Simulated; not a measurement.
# Li4Si2Ba2B, a composed functional: a self-consistent calculation at fixed positions

Program: an electronic-structure code (development build), plane waves with its own PAW datasets. The cell is a crystal's, with a point defect. It was generated, and needn't be a real material.

## Input

Lengths are in Å, energies in eV and positions fractional. Keys for the starting density, mixing and convergence are left out.

```yaml
crystal:
  lattice:
    - [5.123468, 0.006286, 0.228354]
    - [0.008952, 6.989654, -0.075736]
    - [0.301099, -0.070126, 6.279576]
  atoms:
    - { symbol: Li, position: [0.044855, 0.245011, 0.605401] }
    - { symbol: Li, position: [0.994289, 0.759977, 0.601927] }
    - { symbol: Li, position: [0.489234, 0.237645, 0.398073] }
    - { symbol: Li, position: [0.51265, 0.774424, 0.381041] }
    - { symbol: Si, position: [0.025514, 0.518832, 0.314714] }
    - { symbol: Si, position: [0.472902, 0.010503, 0.696225] }
    - { symbol: Ba, position: [0.987148, 0.004548, 0.082757] }
    - { symbol: Ba, position: [0.498939, 0.50951, 0.88091] }
    - { symbol: B, position: [0.613191, 0.004854, 0.454109] }
kpoints:
  mp_grid: { grid: [2, 2, 2], shift: [0, 0, 0] }
magnetization:
  spin_polarized: false
scf:
  occupations: { method: cold, width: 0.0635 }
hamiltonian:
  pseudopotentials: { kind: paw }
  xc:
    exchange: pbe
    correlation: pbe
    exx: { coeff: 0.437, omega: 0.157 }
basis:
  ecutwfc: 420
```

## Result

The hybrid ran on the mesh above. Its free energy and density were then corrected to a 4×3×3 mesh, by adding the change that a PBE run showed between the two meshes.

- Free energy: -14162.1392 eV per cell, -1573.5710 eV per atom (its zero depends on the PAW datasets)
- Valence electrons: 43
- k-points at the start of the run: 8
- Spin: not polarised

Electrons near each atom are the smooth valence density's integral over a sphere (radii in Å: Li 1.40, Si 1.40, Ba 1.40, B 1.15). The spheres may overlap, only waves up to 11 Å⁻¹ are summed, and the values aren't ionic charges.

| Atom | Electrons |
|---|---|
| Li 1 | 2.57 |
| Li 2 | 2.64 |
| Li 3 | 3.06 |
| Li 4 | 3.10 |
| Si 5 | 2.94 |
| Si 6 | 3.83 |
| Ba 7 | 7.36 |
| Ba 8 | 7.31 |
| B 9 | 3.12 |

Long-wave Fourier components of the smooth valence density, as its integral over the cell times exp(-iG·r), in electrons:

| h k l | d, Å | Re | Im |
|---|---|---|---|
| 0 1 0 | 6.988 | 3.44 | 0.33 |
| 0 0 1 | 6.259 | -1.04 | 0.21 |
| 1 0 0 | 5.107 | -1.76 | 0.60 |
| 0 1 -1 | 4.715 | -2.07 | 3.63 |
| 0 1 1 | 4.612 | -1.45 | -3.13 |
| 1 0 1 | 4.149 | 3.30 | -4.88 |
| 1 1 0 | 4.131 | 3.34 | 2.00 |
| 1 -1 0 | 4.115 | 5.16 | 1.82 |
| 1 0 -1 | 3.789 | 1.00 | 3.11 |
| 1 -1 1 | 3.586 | 10.4 | 1.62 |
| 1 1 1 | 3.550 | 11.7 | -0.34 |
| 0 2 0 | 3.494 | 6.09 | -1.09 |
| 1 1 -1 | 3.354 | 8.64 | -2.59 |
| 1 -1 -1 | 3.308 | 7.16 | -1.76 |

This state isn't known to be the ground state.
